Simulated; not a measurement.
# CuO2Sr2Cl2, r2SCANh: a self-consistent calculation at fixed positions

Program: an electronic-structure code (development build), plane waves with its own PAW datasets. The cell is a known structure type with other elements put in, then strained and with its atoms displaced. It was generated, and needn't be a real material.

## Input

Lengths are in Å, energies in eV and positions fractional. Keys for the starting density, mixing and convergence are left out.

```yaml
crystal:
  lattice:
    - [-0.059876, 4.072863, 0.053801]
    - [3.933301, -0.059876, 0.088125]
    - [1.766035, 1.902293, -7.640365]
  atoms:
    - { symbol: Cu, position: [0.0013, 0.00467, 0.020943] }
    - { symbol: O, position: [0.570717, 0.976982, 0.002745] }
    - { symbol: O, position: [0.988078, 0.513023, 0.990049] }
    - { symbol: Sr, position: [0.384576, 0.418371, 0.216301] }
    - { symbol: Sr, position: [0.621725, 0.646473, 0.780872] }
    - { symbol: Cl, position: [0.198073, 0.189377, 0.644984] }
    - { symbol: Cl, position: [0.831568, 0.819066, 0.351079] }
kpoints:
  mp_grid: { grid: [3, 3, 1], shift: [0, 0, 0] }
magnetization:
  spin_polarized: false
scf:
  occupations: { method: fermi_dirac, width: 0.0378 }
hamiltonian:
  pseudopotentials: { kind: paw }
  xc: r2scanh
basis:
  ecutwfc: 500
```

## Result

The hybrid ran on the mesh above. Its free energy and density were then corrected to a 5×5×3 mesh, by adding the change that an r2SCAN run showed between the two meshes.

- Free energy: -17054.5187 eV per cell, -2436.3598 eV per atom (its zero depends on the PAW datasets)
- Valence electrons: 65
- k-points at the start of the run: 5
- Spin: not polarised

Electrons near each atom are the smooth valence density's integral over a sphere (radii in Å: Cu 1.40, O 0.95, Sr 1.40, Cl 1.28). The spheres may overlap, only waves up to 11 Å⁻¹ are summed, and the values aren't ionic charges.

| Atom | Electrons |
|---|---|
| Cu 1 | 19.15 |
| O 2 | 5.73 |
| O 3 | 5.69 |
| Sr 4 | 8.06 |
| Sr 5 | 8.08 |
| Cl 6 | 6.29 |
| Cl 7 | 6.31 |

Long-wave Fourier components of the smooth valence density, as the integral over the cell of the density times exp(-iG·r), in electrons:

| h k l | d, Å | Re | Im |
|---|---|---|---|
| 0 0 1 | 7.703 | 25.4 | -2.13 |
| 1 0 0 | 3.962 | 11.4 | 2.30 |
| 1 0 1 | 3.909 | 11.1 | 0.55 |
| 0 0 2 | 3.852 | 12.2 | -3.95 |
| 0 1 0 | 3.849 | 10.7 | 2.43 |
| 0 1 1 | 3.767 | 10.9 | -0.03 |
| 1 0 -1 | 3.234 | 12.8 | 4.56 |
| 0 1 -1 | 3.191 | 12.1 | 2.25 |
| 1 0 2 | 3.148 | 11.1 | -0.37 |
| 0 1 2 | 3.055 | 10.8 | -4.69 |
| 1 -1 0 | 2.871 | 21.5 | 3.23 |
| 1 1 1 | 2.784 | 19.9 | -3.73 |
| 1 -1 1 | 2.703 | 4.26 | 0.53 |
| 1 -1 -1 | 2.679 | 3.75 | 4.51 |

This state isn't known to be the ground state.
